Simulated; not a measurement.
# BiNaF6, r2SCAN: a self-consistent calculation at fixed positions

Program: an electronic-structure code (development build), plane waves with its own PAW datasets. The cell is a known structure type with other elements put in, then strained and with its atoms displaced. It was generated, and needn't be a real material.

## Input

Lengths are in Å, energies in eV and positions fractional. Keys for the starting density, mixing and convergence are left out.

```yaml
crystal:
  lattice:
    - [3.571476, 2.055823, 2.476093]
    - [-3.604151, 2.101721, 2.485149]
    - [0.023411, -4.225824, 2.538419]
  atoms:
    - { symbol: Bi, position: [0.994884, 0.994426, 0.014472] }
    - { symbol: Na, position: [0.507206, 0.474466, 0.511847] }
    - { symbol: F, position: [0.705806, 0.752497, 0.086463] }
    - { symbol: F, position: [0.094647, 0.74379, 0.769543] }
    - { symbol: F, position: [0.805148, 0.117165, 0.752828] }
    - { symbol: F, position: [0.292892, 0.197672, 0.893029] }
    - { symbol: F, position: [0.943842, 0.296983, 0.243965] }
    - { symbol: F, position: [0.247825, 0.893876, 0.273994] }
kpoints:
  mp_grid: { grid: [4, 4, 4], shift: [0.5, 0.5, 0.0] }
magnetization:
  spin_polarized: false
scf:
  occupations: { method: gaussian, width: 0.0254 }
  lower_state_search: "off"
hamiltonian:
  pseudopotentials: { kind: paw }
  xc: r2scan
basis:
  ecutwfc: 500
```

## Result

- Free energy: -18753.8221 eV per cell, -2344.2278 eV per atom (its zero depends on the PAW datasets)
- Energy extrapolated to zero smearing: -18753.8221 eV per cell
- Valence electrons: 66
- k-points at the start of the run: 32
- Spin: not polarised

Electrons near each atom are the smooth valence density's integral over a sphere (radii in Å: Bi 1.40, Na 1.40, F 0.96). The spheres may overlap, only waves up to 11 Å⁻¹ are summed, and the values aren't ionic charges.

| Atom | Electrons |
|---|---|
| Bi 1 | 15.73 |
| Na 2 | 8.06 |
| F 3 | 6.87 |
| F 4 | 6.94 |
| F 5 | 6.99 |
| F 6 | 6.87 |
| F 7 | 6.88 |
| F 8 | 6.86 |

Long-wave Fourier components of the smooth valence density, as the integral over the cell of the density times exp(-iG·r), in electrons:

| h k l | d, Å | Re | Im |
|---|---|---|---|
| 0 0 1 | 4.869 | 14.1 | 0.33 |
| 0 1 0 | 4.794 | 13.3 | -0.59 |
| 1 0 0 | 4.753 | 13.4 | -1.18 |
| 0 1 -1 | 3.647 | 14.1 | 0.92 |
| 1 0 -1 | 3.606 | 13.8 | 1.27 |
| 1 -1 0 | 3.588 | 13.5 | -2.42 |
| 1 0 1 | 3.228 | 13.7 | 0.78 |
| 0 1 1 | 3.225 | 18.4 | 3.00 |
| 1 1 0 | 3.197 | 15.7 | -3.07 |
| 1 -1 1 | 2.900 | 11.2 | 1.80 |
| 1 1 -1 | 2.887 | 9.36 | -3.71 |
| 1 -1 -1 | 2.877 | 6.71 | -0.54 |
| 1 1 1 | 2.500 | -23.4 | 2.20 |
| 0 0 2 | 2.435 | -3.56 | 0.84 |

This state isn't known to be the ground state.
